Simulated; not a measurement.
# B3La3Pt6, PBE: a self-consistent calculation at fixed positions

Program: an electronic-structure code (development build), plane waves with its own PAW datasets. The cell is strained, with displaced atoms. It was generated, and needn't be a real material.

## Input

Lengths are in Å, energies in eV and positions fractional. Keys for the starting density, mixing and convergence are left out.

```yaml
crystal:
  lattice:
    - [5.417749, -0.00319, -0.027919]
    - [-2.711637, 4.723718, 0.062685]
    - [-0.03993, 0.080467, 7.774814]
  atoms:
    - { symbol: B, position: [0.500209, 0.006063, 0.508859] }
    - { symbol: B, position: [0.509699, 0.50171, 0.844225] }
    - { symbol: B, position: [0.971839, 0.469107, 0.158083] }
    - { symbol: La, position: [0.508245, 0.000327, 0.994689] }
    - { symbol: La, position: [0.525598, 0.503755, 0.333843] }
    - { symbol: La, position: [0.974439, 0.501669, 0.667219] }
    - { symbol: Pt, position: [0.139063, 0.285186, 0.015178] }
    - { symbol: Pt, position: [0.85817, 0.147686, 0.326342] }
    - { symbol: Pt, position: [0.699978, 0.839554, 0.671234] }
    - { symbol: Pt, position: [0.832606, 0.692699, 0.985625] }
    - { symbol: Pt, position: [0.160318, 0.846159, 0.341166] }
    - { symbol: Pt, position: [0.299634, 0.135955, 0.673739] }
kpoints:
  mp_grid: { grid: [4, 4, 3], shift: [0.5, 0.5, 0.5] }
magnetization:
  spin_polarized: false
scf:
  occupations: { method: methfessel_paxton, width: 0.0856 }
  lower_state_search: "off"
hamiltonian:
  pseudopotentials: { kind: paw }
  xc: pbe
basis:
  ecutwfc: 420
```

## Result

- Free energy: -94365.3881 eV per cell, -7863.7823 eV per atom (its zero depends on the PAW datasets)
- Energy extrapolated to zero smearing: -94365.3886 eV per cell
- Valence electrons: 150
- k-points at the start of the run: 24
- Spin: not polarised

Electrons near each atom are the smooth valence density's integral over a sphere (radii in Å: B 1.15, La 1.40, Pt 1.40). The spheres may overlap, only waves up to 11 Å⁻¹ are summed, and the values aren't ionic charges.

| Atom | Electrons |
|---|---|
| B 1 | 3.26 |
| B 2 | 3.46 |
| B 3 | 3.30 |
| La 4 | 8.37 |
| La 5 | 8.34 |
| La 6 | 8.37 |
| Pt 7 | 17.29 |
| Pt 8 | 17.27 |
| Pt 9 | 17.32 |
| Pt 10 | 17.43 |
| Pt 11 | 17.19 |
| Pt 12 | 17.24 |

Long-wave Fourier components of the smooth valence density, as the integral over the cell of the density times exp(-iG·r), in electrons:

| h k l | d, Å | Re | Im |
|---|---|---|---|
| 0 0 1 | 7.773 | 1.12 | 1.04 |
| 0 1 0 | 4.721 | 16.7 | 0.83 |
| 1 -1 0 | 4.701 | 16.3 | -2.17 |
| 1 0 0 | 4.697 | 15.2 | 3.61 |
| 0 1 1 | 4.073 | -19.0 | -1.88 |
| 1 -1 -1 | 4.057 | 5.15 | -11.0 |
| 1 0 1 | 4.022 | 5.21 | -12.2 |
| 1 0 -1 | 4.018 | 9.28 | 16.5 |
| 0 1 -1 | 3.999 | -11.1 | -3.26 |
| 1 -1 1 | 3.989 | 14.2 | 16.4 |
| 0 0 2 | 3.887 | -1.55 | 1.13 |
| 0 1 2 | 3.032 | -13.5 | 0.62 |
| 1 -1 -2 | 3.024 | 1.26 | 7.12 |
| 1 0 2 | 2.996 | 2.66 | 6.33 |

This state isn't known to be the ground state.
